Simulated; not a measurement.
# Cu2O2, PBE +U: a self-consistent calculation at fixed positions

Program: an electronic-structure code (development build), plane waves with its own PAW datasets. The cell is a known structure type with other elements put in, at an estimated volume. It was generated, and needn't be a real material.

## Input

Lengths are in Å, energies in eV and positions fractional. Keys for the starting density, mixing and convergence are left out.

```yaml
crystal:
  lattice:
    - [4.25831425, 2.12915712, 2.12915712]
    - [2.12915712, 4.25831425, 2.12915712]
    - [2.12915712, 2.12915712, 4.25831425]
  atoms:
    - { symbol: Cu, position: [0.0, 0.0, 0.0], spin: 1.0 }
    - { symbol: Cu, position: [0.5, 0.5, 0.5], spin: -1.0 }
    - { symbol: O, position: [0.25, 0.25, 0.25] }
    - { symbol: O, position: [0.75, 0.75, 0.75] }
kpoints:
  mp_grid: { grid: [7, 7, 7], shift: [0.5, 0.5, 0.5] }
magnetization:
  spin_polarized: true
scf:
  occupations: { method: gaussian, width: 0.0201 }
hamiltonian:
  pseudopotentials: { kind: paw }
  xc: pbe
  hubbard:
    projectors: all-electron-ortho-atomic
    sites: [{ species: Cu, l: d, u_eff: 6.6 }]
basis:
  ecutwfc: 420
```

## Result

- Free energy: -14379.1275 eV per cell, -3594.7819 eV per atom (its zero depends on the PAW datasets)
- Energy extrapolated to zero smearing: -14379.1275 eV per cell
- Valence electrons: 50
- k-points at the start of the run: 172 (the crystal's symmetry wasn't imposed)
- Spin: collinear
- Total spin moment of the cell: about 0.0 μB

Electrons near each atom are the smooth valence density's integral over a sphere (radii in Å: Cu 1.40, O 0.95). The spheres may overlap, only waves up to 11 Å⁻¹ are summed, and the values aren't ionic charges. The spin moments are the program's own, from other spheres that don't overlap.

| Atom | Electrons | Spin moment, μB |
|---|---|---|
| Cu 1 | 18.51 | 0.59 |
| Cu 2 | 18.51 | -0.59 |
| O 3 | 5.62 | 0.00 |
| O 4 | 5.62 | 0.00 |

Long-wave Fourier components of the smooth valence density, as its integral over the cell times exp(-iG·r), in electrons:

| h k l | d, Å | Re | Im |
|---|---|---|---|
| 0 0 1 | 2.568 | -0.05 | 0.00 |
| 0 1 0 | 2.568 | 0.05 | 0.00 |
| 0 1 1 | 2.458 | 18.5 | 0.00 |
| 1 0 1 | 2.458 | 18.6 | 0.00 |
| 1 1 0 | 2.458 | 18.5 | 0.00 |
| 2 2 2 | 2.458 | 18.5 | 0.00 |
| 1 1 2 | 2.129 | 30.3 | 0.00 |
| 1 2 1 | 2.129 | 30.3 | 0.00 |
| 2 1 1 | 2.129 | 30.4 | 0.00 |
| 2 1 2 | 1.954 | -0.07 | 0.00 |
| 2 2 1 | 1.954 | 0.07 | 0.00 |
| 2 3 2 | 1.639 | 0.13 | 0.00 |
| 2 2 3 | 1.639 | -0.13 | 0.00 |
| 0 1 -1 | 1.506 | 20.9 | 0.00 |

This state isn't known to be the ground state.
